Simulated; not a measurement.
# Sr2H2Br2, PBEsol: a self-consistent calculation at fixed positions

Program: an electronic-structure code (development build), plane waves with its own PAW datasets. The cell matches entry 9009182 of the Crystallography Open Database, at 1.026 times its volume per atom.

## Input

Lengths are in Å, energies in eV and positions fractional. Keys for the starting density, mixing and convergence are left out.

```yaml
crystal:
  lattice:
    - [4.290615, 0.0, 0.0]
    - [0.0, 4.290615, 0.0]
    - [0.0, 0.0, 7.352747]
  atoms:
    - { symbol: Sr, position: [0.0, 0.5, 0.155] }
    - { symbol: Sr, position: [0.5, 0.0, 0.845] }
    - { symbol: H, position: [0.0, 0.0, 0.0] }
    - { symbol: H, position: [0.5, 0.5, 0.0] }
    - { symbol: Br, position: [0.0, 0.5, 0.68] }
    - { symbol: Br, position: [0.5, 0.0, 0.32] }
kpoints:
  mp_grid: { grid: [4, 4, 3], shift: [0.0, 0.0, 0.5] }
magnetization:
  spin_polarized: false
scf:
  occupations: { method: fermi_dirac, width: 0.0946 }
  lower_state_search: "off"
hamiltonian:
  pseudopotentials: { kind: paw }
  xc: pbesol
basis:
  ecutwfc: 420
```

## Result

- Free energy: -12497.0056 eV per cell, -2082.8343 eV per atom (its zero depends on the PAW datasets)
- Energy extrapolated to zero smearing: -12497.0056 eV per cell
- Valence electrons: 36
- k-points at the start of the run: 12
- Spin: not polarised

Electrons near each atom are the smooth valence density's integral over a sphere (radii in Å: Sr 1.40, H 0.66, Br 1.40). The spheres may overlap, only waves up to 11 Å⁻¹ are summed, and the values aren't ionic charges.

| Atom | Electrons |
|---|---|
| Sr 1 | 8.02 |
| Sr 2 | 8.02 |
| H 3 | 0.66 |
| H 4 | 0.66 |
| Br 5 | 6.08 |
| Br 6 | 6.08 |

Long-wave Fourier components of the smooth valence density, as its integral over the cell times exp(-iG·r), in electrons:

| h k l | d, Å | Re | Im |
|---|---|---|---|
| 0 0 1 | 7.353 | 6.32 | 0.00 |
| 0 1 1 | 3.706 | 0.00 | 2.24 |
| 0 1 -1 | 3.706 | 0.00 | -2.24 |
| 1 0 1 | 3.706 | 0.00 | -2.24 |
| 1 0 -1 | 3.706 | 0.00 | 2.24 |
| 0 0 2 | 3.676 | -7.32 | 0.00 |
| 1 1 0 | 3.034 | -13.5 | 0.00 |
| 1 -1 0 | 3.034 | -13.5 | 0.00 |
| 1 1 1 | 2.805 | -1.16 | 0.00 |
| 1 1 -1 | 2.805 | -1.16 | 0.00 |
| 1 -1 1 | 2.805 | -1.16 | 0.00 |
| 1 -1 -1 | 2.805 | -1.16 | 0.00 |
| 0 1 2 | 2.792 | 0.00 | 11.7 |
| 0 1 -2 | 2.792 | 0.00 | -11.7 |

This state isn't known to be the ground state.
